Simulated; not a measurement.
# B2Ir2Tb, PBE: a self-consistent calculation at fixed positions

Program: an electronic-structure code (development build), plane waves with its own PAW datasets. The cell is a known structure type with other elements put in, then strained and with its atoms displaced. It was generated, and needn't be a real material.

## Input

Lengths are in Å, energies in eV and positions fractional. Keys for the starting density, mixing and convergence are left out.

```yaml
crystal:
  lattice:
    - [-0.0151, 3.742126, 0.006984]
    - [3.743435, -0.0151, -0.005231]
    - [1.870644, 1.854866, -4.612477]
  atoms:
    - { symbol: B, position: [0.359944, 0.387509, 0.251196] }
    - { symbol: B, position: [0.576845, 0.643858, 0.768169] }
    - { symbol: Ir, position: [0.742736, 0.220154, 0.509838] }
    - { symbol: Ir, position: [0.243807, 0.767638, 0.497296] }
    - { symbol: Tb, position: [0.94658, 0.004099, 0.023874] }
kpoints:
  mp_grid: { grid: [5, 5, 4], shift: [0.0, 0.5, 0.5] }
magnetization:
  spin_polarized: false
scf:
  occupations: { method: fermi_dirac, width: 0.0506 }
  lower_state_search: "off"
hamiltonian:
  pseudopotentials: { kind: paw }
  xc: pbe
basis:
  ecutwfc: 420
```

## Result

- Free energy: -34123.2086 eV per cell, -6824.6417 eV per atom (its zero depends on the PAW datasets)
- Energy extrapolated to zero smearing: -34123.0579 eV per cell
- Valence electrons: 59
- k-points at the start of the run: 50
- Spin: not polarised

Electrons near each atom are the smooth valence density's integral over a sphere (radii in Å: B 1.15, Ir 1.40, Tb 1.40). The spheres may overlap, only waves up to 11 Å⁻¹ are summed, and the values aren't ionic charges.

| Atom | Electrons |
|---|---|
| B 1 | 3.04 |
| B 2 | 3.01 |
| Ir 3 | 16.55 |
| Ir 4 | 16.53 |
| Tb 5 | 17.10 |

Long-wave Fourier components of the smooth valence density, as its integral over the cell times exp(-iG·r), in electrons:

| h k l | d, Å | Re | Im |
|---|---|---|---|
| 0 0 1 | 4.613 | -11.7 | -1.67 |
| 1 0 0 | 3.472 | 9.57 | 3.76 |
| 0 1 1 | 3.472 | 7.75 | -1.90 |
| 0 1 0 | 3.465 | 14.0 | 0.02 |
| 1 0 1 | 3.463 | 9.66 | 2.08 |
| 1 -1 0 | 2.657 | -5.33 | 4.36 |
| 1 1 1 | 2.636 | -4.66 | 0.74 |
| 1 0 -1 | 2.380 | 9.95 | 4.68 |
| 0 1 2 | 2.380 | 11.0 | -3.23 |
| 0 1 -1 | 2.373 | 7.64 | 0.94 |
| 1 0 2 | 2.372 | 11.7 | 0.42 |
| 1 -1 -1 | 2.307 | 22.5 | 4.89 |
| 0 0 2 | 2.307 | 21.3 | -3.12 |
| 1 -1 1 | 2.298 | 22.8 | 1.57 |

This state isn't known to be the ground state.
